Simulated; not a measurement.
# YGa2, PBE: a self-consistent calculation at fixed positions

Program: an electronic-structure code (development build), plane waves with its own PAW datasets. The cell is a known structure type with other elements put in, at an estimated volume. It was generated, and needn't be a real material.

## Input

Lengths are in Å, energies in eV and positions fractional. Keys for the starting density, mixing and convergence are left out.

```yaml
crystal:
  lattice:
    - [3.903725, 0.0, 0.0]
    - [-1.951863, 3.380728, 0.0]
    - [0.0, 0.0, 4.219693]
  atoms:
    - { symbol: "Y", position: [0.0, 0.0, 0.0] }
    - { symbol: Ga, position: [0.3333, 0.6667, 0.5] }
    - { symbol: Ga, position: [0.6666, 0.3333, 0.5] }
kpoints:
  mp_grid: { grid: [5, 5, 4], shift: [0.0, 0.0, 0.5] }
magnetization:
  spin_polarized: false
scf:
  occupations: { method: fermi_dirac }
  lower_state_search: "off"
hamiltonian:
  pseudopotentials: { kind: paw }
  xc: pbe
basis:
  ecutwfc: 420
```

## Result

- Free energy: -11416.1423 eV per cell, -3805.3808 eV per atom (its zero depends on the PAW datasets)
- Energy extrapolated to zero smearing: -11416.1246 eV per cell
- Valence electrons: 37
- k-points at the start of the run: 18
- Spin: not polarised

Electrons near each atom are the smooth valence density's integral over a sphere (radii in Å: Y 1.40, Ga 1.40). The spheres may overlap, only waves up to 11 Å⁻¹ are summed, and the values aren't ionic charges.

| Atom | Electrons |
|---|---|
| Y 1 | 8.92 |
| Ga 2 | 12.62 |
| Ga 3 | 12.62 |

Long-wave Fourier components of the smooth valence density, as its integral over the cell times exp(-iG·r), in electrons:

| h k l | d, Å | Re | Im |
|---|---|---|---|
| 0 0 1 | 4.220 | -14.0 | 0.00 |
| 0 1 0 | 3.381 | -3.78 | 0.00 |
| 1 -1 0 | 3.381 | -3.79 | 0.00 |
| 1 0 0 | 3.381 | -3.79 | 0.00 |
| 0 1 1 | 2.638 | 12.9 | 0.00 |
| 0 1 -1 | 2.638 | 12.9 | 0.00 |
| 1 -1 1 | 2.638 | 12.9 | 0.00 |
| 1 -1 -1 | 2.638 | 12.9 | 0.00 |
| 1 0 1 | 2.638 | 12.9 | 0.00 |
| 1 0 -1 | 2.638 | 12.9 | 0.00 |
| 0 0 2 | 2.110 | 17.5 | 0.00 |
| 1 1 0 | 1.952 | 16.1 | 0.00 |
| 1 -2 0 | 1.952 | 16.1 | 0.00 |
| 2 -1 0 | 1.952 | 16.1 | 0.01 |

This state isn't known to be the ground state.
